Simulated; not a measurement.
# Ga4Sb4, r2SCAN: a self-consistent calculation at fixed positions

Program: an electronic-structure code (development build), plane waves with its own PAW datasets. The cell is a slab in vacuum. It was generated, and needn't be a real material.

## Input

Lengths are in Å, energies in eV and positions fractional. Keys for the starting density, mixing and convergence are left out.

```yaml
crystal:
  lattice:
    - [4.324155, 0.0, 0.0]
    - [-2.192821, -3.756137, 0.0]
    - [0.0, 0.0, 28.38737332]
  atoms:
    - { symbol: Ga, position: [0.891095, 0.096456, 0.2994289] }
    - { symbol: Ga, position: [0.545528, 0.445422, 0.43516994] }
    - { symbol: Ga, position: [0.197779, 0.822769, 0.54877255] }
    - { symbol: Ga, position: [0.911139, 0.106192, 0.66281274] }
    - { symbol: Sb, position: [0.571969, 0.513753, 0.33446323] }
    - { symbol: Sb, position: [0.139244, 0.748117, 0.45893357] }
    - { symbol: Sb, position: [0.822411, 0.171735, 0.59305829] }
    - { symbol: Sb, position: [0.493737, 0.442676, 0.7005711] }
kpoints:
  mp_grid: { grid: [5, 5, 1], shift: [0.5, 0.5, 0.0] }
magnetization:
  spin_polarized: false
scf:
  occupations: { method: cold, width: 0.0518 }
  lower_state_search: "off"
hamiltonian:
  pseudopotentials: { kind: paw }
  xc: r2scan
efield:
  axis: 3
  dipole_correction: true
basis:
  ecutwfc: 500
```

## Result

- Free energy: -41153.6183 eV per cell, -5144.2023 eV per atom (its zero depends on the PAW datasets)
- Energy extrapolated to zero smearing: -41153.6188 eV per cell
- Valence electrons: 112
- k-points at the start of the run: 13
- Spin: not polarised

Electrons near each atom are the smooth valence density's integral over a sphere (radii in Å: Ga 1.40, Sb 1.40). The spheres may overlap, only waves up to 11 Å⁻¹ are summed, and the values aren't ionic charges.

| Atom | Electrons |
|---|---|
| Ga 1 | 11.93 |
| Ga 2 | 12.13 |
| Ga 3 | 11.98 |
| Ga 4 | 12.67 |
| Sb 5 | 13.17 |
| Sb 6 | 13.31 |
| Sb 7 | 13.50 |
| Sb 8 | 13.10 |

Long-wave Fourier components of the smooth valence density, as its integral over the cell times exp(-iG·r), in electrons:

| h k l | d, Å | Re | Im |
|---|---|---|---|
| 0 0 1 | 28.387 | -73.8 | 3.27 |
| 0 0 2 | 14.194 | 2.34 | -3.95 |
| 0 0 3 | 9.463 | 28.4 | 1.84 |
| 0 0 4 | 7.097 | -4.93 | 2.12 |
| 0 0 5 | 5.678 | -20.9 | -7.47 |
| 0 0 6 | 4.731 | 7.19 | 12.8 |
| 0 0 7 | 4.055 | 29.4 | -14.6 |
| 1 -1 0 | 3.761 | 12.7 | 0.97 |
| 0 1 0 | 3.756 | -4.22 | -7.90 |
| 1 0 0 | 3.734 | 1.42 | 10.5 |
| 1 -1 1 | 3.728 | -3.94 | 1.15 |
| 1 -1 -1 | 3.728 | 7.16 | 11.8 |
| 0 1 1 | 3.724 | 9.82 | 4.18 |
| 0 1 -1 | 3.724 | -5.75 | -8.67 |

This state isn't known to be the ground state.
